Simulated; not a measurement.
# Ru2B4, a composed functional: a self-consistent calculation at fixed positions

Program: an electronic-structure code (development build), plane waves with its own PAW datasets. The cell is a known structure type with other elements put in, at an estimated volume. It was generated, and needn't be a real material.

## Input

Lengths are in Å, energies in eV and positions fractional. Keys for the starting density, mixing and convergence are left out.

```yaml
crystal:
  lattice:
    - [4.6348, 0.0, 0.0]
    - [0.0, 2.841833, 0.0]
    - [0.0, 0.0, 4.033186]
  atoms:
    - { symbol: Ru, position: [0.0, 0.0, 0.1535] }
    - { symbol: Ru, position: [0.5, 0.5, 0.8465] }
    - { symbol: B, position: [0.808, 0.0, 0.632] }
    - { symbol: B, position: [0.192, 0.0, 0.632] }
    - { symbol: B, position: [0.308, 0.5, 0.368] }
    - { symbol: B, position: [0.692, 0.5, 0.368] }
kpoints:
  mp_grid: { grid: [4, 6, 5], shift: [0.5, 0.0, 0.5] }
magnetization:
  spin_polarized: false
scf:
  occupations: { method: methfessel_paxton, width: 0.0223 }
  lower_state_search: "off"
hamiltonian:
  pseudopotentials: { kind: paw }
  xc: { exchange: { rpbe: 0.34, pbe: 0.66 }, correlation: pbe }
basis:
  ecutwfc: 420
```

## Result

- Free energy: -12389.1516 eV per cell, -2064.8586 eV per atom (its zero depends on the PAW datasets)
- Energy extrapolated to zero smearing: -12389.1516 eV per cell
- Valence electrons: 44
- k-points at the start of the run: 24
- Spin: not polarised

Electrons near each atom are the smooth valence density's integral over a sphere (radii in Å: Ru 1.40, B 1.15). The spheres may overlap, only waves up to 11 Å⁻¹ are summed, and the values aren't ionic charges.

| Atom | Electrons |
|---|---|
| Ru 1 | 15.79 |
| Ru 2 | 15.79 |
| B 3 | 3.39 |
| B 4 | 3.39 |
| B 5 | 3.39 |
| B 6 | 3.39 |

Long-wave Fourier components of the smooth valence density, as its integral over the cell times exp(-iG·r), in electrons:

| h k l | d, Å | Re | Im |
|---|---|---|---|
| 0 0 1 | 4.033 | 8.29 | 0.00 |
| 1 0 1 | 3.042 | 0.00 | -14.6 |
| 1 0 -1 | 3.042 | 0.00 | 14.6 |
| 1 1 0 | 2.423 | 16.6 | 0.00 |
| 1 -1 0 | 2.423 | 16.6 | 0.00 |
| 0 1 1 | 2.323 | 0.00 | -9.48 |
| 0 1 -1 | 2.323 | 0.00 | 9.48 |
| 2 0 0 | 2.317 | 11.9 | 0.00 |
| 1 1 1 | 2.077 | 6.29 | 0.00 |
| 1 1 -1 | 2.077 | 6.29 | 0.00 |
| 1 -1 1 | 2.077 | 6.29 | 0.00 |
| 1 -1 -1 | 2.077 | 6.29 | 0.00 |
| 0 0 2 | 2.017 | -4.48 | 0.00 |
| 2 0 1 | 2.009 | 7.59 | 0.00 |

This state isn't known to be the ground state.
